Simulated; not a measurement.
# Ba6V2O2, LDA: a self-consistent calculation at fixed positions

Program: an electronic-structure code (development build), plane waves with its own PAW datasets. The cell is a known structure type with other elements put in, at an estimated volume. It was generated, and needn't be a real material.

## Input

Lengths are in Å, energies in eV and positions fractional. Keys for the starting density, mixing and convergence are left out.

```yaml
crystal:
  lattice:
    - [0.0, 7.37496918, 0.0]
    - [7.37496918, 0.0, 0.0]
    - [3.68748459, 3.68748459, -5.21512941]
  atoms:
    - { symbol: Ba, position: [0.25, 0.22778, 0.5] }
    - { symbol: Ba, position: [0.75, 0.77222, 0.5] }
    - { symbol: Ba, position: [0.26133, 0.26133, 0.97734] }
    - { symbol: Ba, position: [0.23867, 0.73867, 0.02266] }
    - { symbol: Ba, position: [0.73867, 0.73867, 0.02266] }
    - { symbol: Ba, position: [0.76133, 0.26133, 0.97734] }
    - { symbol: V, position: [0.25, 0.7501, 0.5] }
    - { symbol: V, position: [0.75, 0.2499, 0.5] }
    - { symbol: O, position: [0.0, 0.0, 0.0] }
    - { symbol: O, position: [0.5, 0.5, 0.0] }
kpoints:
  mp_grid: { grid: [3, 3, 4], shift: [0.5, 0.5, 0.0] }
magnetization:
  spin_polarized: false
scf:
  occupations: { method: fermi_dirac, width: 0.0362 }
  lower_state_search: "off"
hamiltonian:
  pseudopotentials: { kind: paw }
  xc: lda
basis:
  ecutwfc: 420
```

## Result

- Free energy: -41507.3751 eV per cell, -4150.7375 eV per atom (its zero depends on the PAW datasets)
- Energy extrapolated to zero smearing: -41507.3358 eV per cell
- Valence electrons: 98
- k-points at the start of the run: 19
- Spin: not polarised

Electrons near each atom are the smooth valence density's integral over a sphere (radii in Å: Ba 1.40, V 1.40, O 0.95). The spheres may overlap, only waves up to 11 Å⁻¹ are summed, and the values aren't ionic charges.

| Atom | Electrons |
|---|---|
| Ba 1 | 7.46 |
| Ba 2 | 7.46 |
| Ba 3 | 7.47 |
| Ba 4 | 7.46 |
| Ba 5 | 7.47 |
| Ba 6 | 7.46 |
| V 7 | 11.71 |
| V 8 | 11.71 |
| O 9 | 5.64 |
| O 10 | 5.64 |

Long-wave Fourier components of the smooth valence density, as its integral over the cell times exp(-iG·r), in electrons:

| h k l | d, Å | Re | Im |
|---|---|---|---|
| 0 1 0 | 6.022 | -0.03 | 0.00 |
| 0 1 1 | 6.022 | 0.03 | 0.00 |
| 0 0 1 | 5.215 | 2.26 | 0.00 |
| 1 1 1 | 5.215 | 2.40 | 0.00 |
| 1 -1 0 | 5.215 | 2.40 | 0.00 |
| 1 1 0 | 3.688 | 19.7 | 0.00 |
| 1 1 2 | 3.688 | 19.7 | 0.00 |
| 1 -1 1 | 3.688 | 19.7 | 0.00 |
| 1 -1 -1 | 3.688 | 19.7 | 0.00 |
| 0 2 1 | 3.688 | 19.2 | 0.00 |
| 2 0 1 | 3.688 | 19.6 | 0.00 |
| 0 1 2 | 3.145 | 4.14 | 0.00 |
| 0 1 -1 | 3.145 | -4.13 | 0.00 |
| 1 2 2 | 3.145 | -2.00 | 0.00 |

This state isn't known to be the ground state.
